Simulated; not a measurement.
# Ni2Br2, LDA: a self-consistent calculation at fixed positions

Program: an electronic-structure code (development build), plane waves with its own PAW datasets. The cell is a known structure type with other elements put in, at an estimated volume, with no exact symmetry. It was generated, and needn't be a real material.

## Input

Lengths are in Å, energies in eV and positions fractional. Keys for the starting density, mixing and convergence are left out.

```yaml
crystal:
  lattice:
    - [4.143391, 0.019348, 0.000339]
    - [0.019348, 4.141262, -0.006513]
    - [0.000678, -0.013026, 8.204422]
  atoms:
    - { symbol: Ni, position: [0.992968, 0.990858, 0.0168115], spin: 1.36, spin_axis: [0.84307, -0.45809, 0.28174] }
    - { symbol: Br, position: [0.512837, 0.55452, 0.247207] }
    - { symbol: Ni, position: [0.992968, 0.990858, 0.5168115], spin: 1.36, spin_axis: [0.07745, -0.99427, -0.07369] }
    - { symbol: Br, position: [0.512837, 0.55452, 0.747207] }
kpoints:
  mp_grid: { grid: [4, 4, 3], shift: [0.5, 0.0, 0.5] }
magnetization:
  noncollinear: true
  spin_orbit: false
scf:
  occupations: { method: fermi_dirac, width: 0.0387 }
hamiltonian:
  pseudopotentials: { kind: paw }
  xc: lda
basis:
  ecutwfc: 420
```

## Result

The moments were held by a constraint that the input above leaves out: spin_locking {"lock_directions": true}.

- Free energy: -16926.8762 eV per cell, -4231.7190 eV per atom (its zero depends on the PAW datasets)
- Energy extrapolated to zero smearing: -16926.8252 eV per cell
- Valence electrons: 50
- k-points at the start of the run: 24
- Spin: spinor wavefunctions
- Total spin moment of the cell: about (1.0, -1.6, 0.2) μB

Electrons near each atom are the smooth valence density's integral over a sphere (radii in Å: Ni 1.38, Br 1.40). The spheres may overlap, only waves up to 11 Å⁻¹ are summed, and the values aren't ionic charges. The spin moments are the program's own, under a smooth weight round each atom that overlaps its neighbours', so an atom can show some of a neighbour's spin and they needn't add up to the total.

| Atom | Electrons | Spin moment (x, y, z), μB |
|---|---|---|
| Ni 1 | 16.63 | 0.82, -0.46, 0.27 |
| Br 2 | 5.86 | 0.03, -0.04, 0.01 |
| Ni 3 | 16.63 | 0.09, -0.97, -0.07 |
| Br 4 | 5.86 | 0.02, -0.04, 0.00 |

Long-wave Fourier components of the smooth valence density, as its integral over the cell times exp(-iG·r), in electrons:

| h k l | d, Å | Re | Im |
|---|---|---|---|
| 1 0 0 | 4.143 | 21.5 | 2.08 |
| 0 1 0 | 4.141 | 22.0 | 4.78 |
| 0 0 2 | 4.102 | 20.8 | -6.70 |
| 1 1 0 | 2.943 | 31.6 | 0.53 |
| 0 1 -2 | 2.919 | 30.7 | 5.18 |
| 1 -1 0 | 2.915 | 31.8 | 1.00 |
| 1 0 2 | 2.915 | 31.6 | -4.69 |
| 1 0 -2 | 2.915 | 31.1 | 6.16 |
| 0 1 2 | 2.910 | 31.4 | -5.67 |
| 1 1 -2 | 2.393 | 20.1 | 8.83 |
| 1 1 2 | 2.389 | 21.1 | -1.45 |
| 1 -1 2 | 2.379 | 20.5 | -6.26 |
| 1 -1 -2 | 2.374 | 20.5 | 4.03 |
| 2 0 0 | 2.072 | 23.6 | 1.65 |
